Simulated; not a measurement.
# Cu4Sr2O6, a composed functional: a self-consistent calculation at fixed positions

Program: an electronic-structure code (development build), plane waves with its own PAW datasets. The cell matches entry 4124614 of the Crystallography Open Database, at 1.011 times its volume per atom.

## Input

Lengths are in Å, energies in eV and positions fractional. Keys for the starting density, mixing and convergence are left out.

```yaml
crystal:
  lattice:
    - [3.89706389, 0.0, 0.0]
    - [0.0, 10.65784202, 0.0]
    - [0.0, 0.0, 3.29072237]
  atoms:
    - { symbol: Cu, position: [0.75, 0.0711, 0.2456] }
    - { symbol: Cu, position: [0.75, 0.4289, 0.2456] }
    - { symbol: Cu, position: [0.25, 0.9289, 0.7544] }
    - { symbol: Cu, position: [0.25, 0.5711, 0.7544] }
    - { symbol: Sr, position: [0.25, 0.25, 0.753] }
    - { symbol: Sr, position: [0.75, 0.75, 0.247] }
    - { symbol: O, position: [0.25, 0.0698, 0.24] }
    - { symbol: O, position: [0.25, 0.4302, 0.24] }
    - { symbol: O, position: [0.75, 0.9302, 0.76] }
    - { symbol: O, position: [0.75, 0.5698, 0.76] }
    - { symbol: O, position: [0.75, 0.25, 0.5095] }
    - { symbol: O, position: [0.25, 0.75, 0.4905] }
kpoints:
  mp_grid: { grid: [5, 2, 6], shift: [0.5, 0.0, 0.5] }
magnetization:
  spin_polarized: false
scf:
  occupations: { method: fermi_dirac }
  lower_state_search: "off"
hamiltonian:
  pseudopotentials: { kind: paw }
  xc: { exchange: { rpbe: 0.12, rpw86: 0.88 }, correlation: lda }
basis:
  ecutwfc: 420
```

## Result

- Free energy: -37453.7682 eV per cell, -3121.1473 eV per atom (its zero depends on the PAW datasets)
- Energy extrapolated to zero smearing: -37453.6889 eV per cell
- Valence electrons: 132
- k-points at the start of the run: 18
- Spin: not polarised

Electrons near each atom are the smooth valence density's integral over a sphere (radii in Å: Cu 1.40, Sr 1.40, O 0.95). The spheres may overlap, only waves up to 11 Å⁻¹ are summed, and the values aren't ionic charges.

| Atom | Electrons |
|---|---|
| Cu 1 | 18.79 |
| Cu 2 | 18.79 |
| Cu 3 | 18.79 |
| Cu 4 | 18.79 |
| Sr 5 | 8.56 |
| Sr 6 | 8.56 |
| O 7 | 5.72 |
| O 8 | 5.72 |
| O 9 | 5.72 |
| O 10 | 5.72 |
| O 11 | 5.78 |
| O 12 | 5.78 |

Long-wave Fourier components of the smooth valence density, as its integral over the cell times exp(-iG·r), in electrons:

| h k l | d, Å | Re | Im |
|---|---|---|---|
| 0 2 0 | 5.329 | 30.9 | 0.00 |
| 1 1 0 | 3.660 | 17.0 | 0.00 |
| 1 -1 0 | 3.660 | -17.0 | 0.00 |
| 0 0 1 | 3.291 | -6.51 | 0.00 |
| 0 1 1 | 3.144 | -22.9 | 0.00 |
| 0 1 -1 | 3.144 | 22.9 | 0.00 |
| 0 2 1 | 2.800 | 10.1 | 0.00 |
| 0 2 -1 | 2.800 | 10.1 | 0.00 |
| 0 4 0 | 2.664 | 1.76 | 0.00 |
| 1 3 0 | 2.625 | 36.7 | 0.00 |
| 1 -3 0 | 2.625 | -36.7 | 0.00 |
| 1 0 1 | 2.514 | 44.2 | 0.00 |
| 1 0 -1 | 2.514 | -44.2 | 0.00 |
| 1 1 1 | 2.447 | -7.70 | 0.00 |

This state isn't known to be the ground state.
